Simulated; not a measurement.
# Ni2Pb4O4, PBEsol: a self-consistent calculation at fixed positions

Program: an electronic-structure code (development build), plane waves with its own PAW datasets. The cell is a known structure type with other elements put in, then strained and with its atoms displaced. It was generated, and needn't be a real material.

## Input

Lengths are in Å, energies in eV and positions fractional. Keys for the starting density, mixing and convergence are left out.

```yaml
crystal:
  lattice:
    - [3.044267, -0.004723, 0.002186]
    - [1.530626, -5.452349, -0.011536]
    - [-0.006418, -0.020625, -9.016151]
  atoms:
    - { symbol: Ni, position: [0.108536, 0.704359, 0.020024] }
    - { symbol: Ni, position: [0.893023, 0.260775, 0.496315] }
    - { symbol: Pb, position: [0.362324, 0.208238, 0.138249] }
    - { symbol: Pb, position: [0.647997, 0.786983, 0.640839] }
    - { symbol: Pb, position: [0.071147, 0.670707, 0.324254] }
    - { symbol: Pb, position: [0.769092, 0.314871, 0.813304] }
    - { symbol: O, position: [0.493452, 0.047278, 0.416119] }
    - { symbol: O, position: [0.52211, 0.001374, 0.931768] }
    - { symbol: O, position: [0.311177, 0.446057, 0.588844] }
    - { symbol: O, position: [0.728871, 0.59565, 0.108258] }
kpoints:
  mp_grid: { grid: [6, 4, 2], shift: [0.0, 0.5, 0.0] }
magnetization:
  spin_polarized: false
scf:
  occupations: { method: fermi_dirac }
  lower_state_search: "off"
hamiltonian:
  pseudopotentials: { kind: paw }
  xc: pbesol
basis:
  ecutwfc: 420
```

## Result

- Free energy: -60865.6333 eV per cell, -6086.5633 eV per atom (its zero depends on the PAW datasets)
- Energy extrapolated to zero smearing: -60865.5419 eV per cell
- Valence electrons: 116
- k-points at the start of the run: 24
- Spin: not polarised

Electrons near each atom are the smooth valence density's integral over a sphere (radii in Å: Ni 1.38, Pb 1.40, O 0.95). The spheres may overlap, only waves up to 11 Å⁻¹ are summed, and the values aren't ionic charges.

| Atom | Electrons |
|---|---|
| Ni 1 | 18.38 |
| Ni 2 | 17.82 |
| Pb 3 | 12.12 |
| Pb 4 | 12.06 |
| Pb 5 | 12.09 |
| Pb 6 | 12.07 |
| O 7 | 5.54 |
| O 8 | 5.54 |
| O 9 | 5.61 |
| O 10 | 5.77 |

Long-wave Fourier components of the smooth valence density, as its integral over the cell times exp(-iG·r), in electrons:

| h k l | d, Å | Re | Im |
|---|---|---|---|
| 0 0 1 | 9.016 | -0.93 | -3.16 |
| 0 1 0 | 5.450 | -8.95 | -1.40 |
| 0 1 1 | 4.674 | 3.81 | 16.0 |
| 0 1 -1 | 4.655 | -6.22 | 14.4 |
| 0 0 2 | 4.508 | 23.3 | -8.99 |
| 0 1 2 | 3.482 | 7.86 | 5.62 |
| 0 1 -2 | 3.466 | -4.42 | -7.75 |
| 0 0 3 | 3.005 | -0.58 | -7.44 |
| 1 1 0 | 2.934 | -4.78 | 7.35 |
| 1 0 0 | 2.930 | 8.46 | 4.93 |
| 1 1 -1 | 2.791 | -12.6 | 8.74 |
| 1 1 1 | 2.790 | 8.73 | 21.6 |
| 1 0 -1 | 2.788 | 11.5 | -5.86 |
| 1 0 1 | 2.784 | -15.8 | -18.1 |

This state isn't known to be the ground state.
